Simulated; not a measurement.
# B2O6Li2Hg2, a composed functional: a self-consistent calculation at fixed positions

Program: an electronic-structure code (development build), plane waves with its own PAW datasets. The cell is a known structure type with other elements put in, then strained and with its atoms displaced. It was generated, and needn't be a real material.

## Input

Lengths are in Å, energies in eV and positions fractional. Keys for the starting density, mixing and convergence are left out.

```yaml
crystal:
  lattice:
    - [2.06259, 3.966379, 2.601297]
    - [6.174743, 0.110125, -0.038615]
    - [0.00217, 0.159394, -5.279066]
  atoms:
    - { symbol: B, position: [0.191532, 0.73129, 0.917705] }
    - { symbol: B, position: [0.812588, 0.282447, 0.075446] }
    - { symbol: O, position: [0.365528, 0.820346, 0.83916] }
    - { symbol: O, position: [0.630775, 0.183807, 0.139768] }
    - { symbol: O, position: [0.268393, 0.696206, 0.209091] }
    - { symbol: O, position: [0.721249, 0.287618, 0.780443] }
    - { symbol: Li, position: [0.423413, 0.329679, 0.357997] }
    - { symbol: Li, position: [0.569466, 0.660749, 0.640323] }
    - { symbol: Hg, position: [0.154336, 0.243327, 0.726251] }
    - { symbol: Hg, position: [0.839786, 0.762844, 0.255142] }
    - { symbol: O, position: [0.03225, 0.311681, 0.276013] }
    - { symbol: O, position: [0.970409, 0.68041, 0.719518] }
kpoints:
  mp_grid: { grid: [5, 4, 4], shift: [0.0, 0.0, 0.5] }
magnetization:
  spin_polarized: false
scf:
  occupations: { method: gaussian, width: 0.1131 }
  lower_state_search: "off"
hamiltonian:
  pseudopotentials: { kind: paw }
  xc: { exchange: { pbe: 0.61, slater: 0.39 }, correlation: pbe }
basis:
  ecutwfc: 420
```

## Result

- Free energy: -31396.3331 eV per cell, -2616.3611 eV per atom (its zero depends on the PAW datasets)
- Energy extrapolated to zero smearing: -31396.3331 eV per cell
- Valence electrons: 88
- k-points at the start of the run: 40
- Spin: not polarised

Electrons near each atom are the smooth valence density's integral over a sphere (radii in Å: B 1.15, O 0.95, Li 1.40, Hg 1.40). The spheres may overlap, only waves up to 11 Å⁻¹ are summed, and the values aren't ionic charges.

| Atom | Electrons |
|---|---|
| B 1 | 5.53 |
| B 2 | 5.82 |
| O 3 | 5.79 |
| O 4 | 5.76 |
| O 5 | 5.82 |
| O 6 | 5.80 |
| Li 7 | 3.75 |
| Li 8 | 3.72 |
| Hg 9 | 18.60 |
| Hg 10 | 18.59 |
| O 11 | 6.02 |
| O 12 | 5.91 |

Long-wave Fourier components of the smooth valence density, as its integral over the cell times exp(-iG·r), in electrons:

| h k l | d, Å | Re | Im |
|---|---|---|---|
| 0 1 0 | 5.450 | -4.08 | -0.43 |
| 0 0 1 | 4.483 | 4.32 | 0.35 |
| 1 1 0 | 4.348 | -12.9 | 0.65 |
| 1 0 -1 | 4.336 | -24.3 | 1.73 |
| 1 0 0 | 4.006 | 15.6 | 0.01 |
| 0 1 1 | 3.996 | 21.5 | 1.28 |
| 1 1 -1 | 3.935 | -11.0 | 0.95 |
| 0 1 -1 | 3.098 | -12.2 | 1.23 |
| 1 -1 -1 | 3.027 | -8.95 | 0.58 |
| 1 2 0 | 3.004 | -14.0 | -0.10 |
| 0 2 0 | 2.725 | -44.7 | 0.10 |
| 1 -1 0 | 2.682 | 3.39 | 0.71 |
| 1 1 1 | 2.666 | 23.5 | 1.65 |
| 0 2 1 | 2.646 | -0.17 | -0.27 |

This state isn't known to be the ground state.
